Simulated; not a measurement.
# O4Rh2, a composed functional: a self-consistent calculation at fixed positions

Program: an electronic-structure code (development build), plane waves with its own PAW datasets. The cell is strained, with displaced atoms. It was generated, and needn't be a real material.

## Input

Lengths are in Å, energies in eV and positions fractional. Keys for the starting density, mixing and convergence are left out.

```yaml
crystal:
  lattice:
    - [4.513126, -0.006987, -0.049978]
    - [-0.006987, 4.469996, 0.050494]
    - [-0.034402, 0.034757, 3.007546]
  atoms:
    - { symbol: O, position: [0.304686, 0.325406, 0.992207], spin: 0.0 }
    - { symbol: O, position: [0.187894, 0.810836, 0.513231], spin: 0.0 }
    - { symbol: O, position: [0.678711, 0.68803, 0.026158], spin: 0.0 }
    - { symbol: O, position: [0.792835, 0.180973, 0.482617], spin: 0.0 }
    - { symbol: Rh, position: [0.012324, 0.992484, 0.030151], spin: 1.0 }
    - { symbol: Rh, position: [0.517302, 0.49994, 0.50952], spin: -1.0 }
kpoints:
  mp_grid: { grid: [4, 4, 6], shift: [0, 0, 0] }
magnetization:
  spin_polarized: true
scf:
  occupations: { method: fermi_dirac }
hamiltonian:
  pseudopotentials: { kind: paw }
  xc:
    exchange: pbe
    correlation: pbe
    exx: { coeff: 0.144, omega: 0.329 }
basis:
  ecutwfc: 420
```

## Result

- Free energy: -15070.8413 eV per cell, -2511.8069 eV per atom (its zero depends on the PAW datasets)
- Energy extrapolated to zero smearing: -15070.8101 eV per cell
- Valence electrons: 58
- k-points at the start of the run: 52
- Spin: collinear
- Total spin moment of the cell: about 1.7 μB

Electrons near each atom are the smooth valence density's integral over a sphere (radii in Å: O 0.95, Rh 1.40). The spheres may overlap, only waves up to 11 Å⁻¹ are summed, and the values aren't ionic charges. The spin moments are the program's own, from other spheres that don't overlap.

| Atom | Electrons | Spin moment, μB |
|---|---|---|
| O 1 | 5.75 | 0.14 |
| O 2 | 5.79 | 0.20 |
| O 3 | 5.82 | 0.17 |
| O 4 | 5.76 | 0.17 |
| Rh 5 | 17.15 | 0.35 |
| Rh 6 | 17.38 | 0.37 |

Long-wave Fourier components of the smooth valence density, as its integral over the cell times exp(-iG·r), in electrons:

| h k l | d, Å | Re | Im |
|---|---|---|---|
| 1 0 0 | 4.512 | -0.60 | 0.41 |
| 0 1 0 | 4.469 | -0.23 | 0.89 |
| 1 -1 0 | 3.180 | 24.0 | -1.92 |
| 1 1 0 | 3.171 | 24.6 | -0.77 |
| 0 0 1 | 3.006 | -0.18 | -1.97 |
| 1 0 -1 | 2.528 | 11.0 | -0.02 |
| 0 1 1 | 2.521 | 11.6 | -1.68 |
| 1 0 1 | 2.476 | 13.2 | -3.90 |
| 0 1 -1 | 2.469 | 11.0 | 2.48 |
| 2 0 0 | 2.256 | 5.21 | -4.10 |
| 0 2 0 | 2.235 | 6.43 | 0.87 |
| 1 -1 -1 | 2.220 | 11.3 | 2.01 |
| 1 1 1 | 2.182 | -11.6 | -0.81 |
| 1 1 -1 | 2.181 | -10.7 | 0.81 |

This state isn't known to be the ground state.
